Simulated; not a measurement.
# Co2Mo2, r2SCAN: a self-consistent calculation at fixed positions

Program: an electronic-structure code (development build), plane waves with its own PAW datasets. The cell is a known structure type with other elements put in, at an estimated volume. It was generated, and needn't be a real material.

## Input

Lengths are in Å, energies in eV and positions fractional. Keys for the starting density, mixing and convergence are left out.

```yaml
crystal:
  lattice:
    - [3.743738, 0.0, 0.0]
    - [0.0, 3.743738, 0.0]
    - [0.0, 0.0, 3.812521]
  atoms:
    - { symbol: Co, position: [0.0, 0.0, 0.0] }
    - { symbol: Co, position: [0.5, 0.5, 0.0] }
    - { symbol: Mo, position: [0.0, 0.5, 0.5] }
    - { symbol: Mo, position: [0.5, 0.0, 0.5] }
kpoints:
  mp_grid: { grid: [5, 5, 5], shift: [0.5, 0.5, 0.5] }
magnetization:
  spin_polarized: false
scf:
  occupations: { method: fermi_dirac }
  lower_state_search: "off"
hamiltonian:
  pseudopotentials: { kind: paw }
  xc: r2scan
basis:
  ecutwfc: 500
```

## Result

- Free energy: -20197.4905 eV per cell, -5049.3726 eV per atom (its zero depends on the PAW datasets)
- Energy extrapolated to zero smearing: -20197.4381 eV per cell
- Valence electrons: 62
- k-points at the start of the run: 18
- Spin: not polarised

Electrons near each atom are the smooth valence density's integral over a sphere (radii in Å: Co 1.39, Mo 1.40). The spheres may overlap, only waves up to 11 Å⁻¹ are summed, and the values aren't ionic charges.

| Atom | Electrons |
|---|---|
| Co 1 | 17.02 |
| Co 2 | 17.02 |
| Mo 3 | 12.89 |
| Mo 4 | 12.89 |

Long-wave Fourier components of the smooth valence density, as its integral over the cell times exp(-iG·r), in electrons:

| h k l | d, Å | Re | Im |
|---|---|---|---|
| 0 0 1 | 3.812 | 9.00 | 0.00 |
| 1 1 0 | 2.647 | 10.3 | 0.00 |
| 1 -1 0 | 2.647 | 10.3 | 0.00 |
| 1 1 1 | 2.174 | 30.4 | 0.00 |
| 1 1 -1 | 2.174 | 30.4 | 0.00 |
| 1 -1 1 | 2.174 | 30.4 | 0.00 |
| 1 -1 -1 | 2.174 | 30.4 | 0.00 |
| 0 0 2 | 1.906 | 26.2 | 0.00 |
| 0 2 0 | 1.872 | 25.4 | 0.00 |
| 2 0 0 | 1.872 | 25.4 | 0.00 |
| 0 2 1 | 1.680 | 10.2 | 0.00 |
| 0 2 -1 | 1.680 | 10.2 | 0.00 |
| 2 0 1 | 1.680 | 10.2 | 0.00 |
| 2 0 -1 | 1.680 | 10.2 | 0.00 |

This state isn't known to be the ground state.
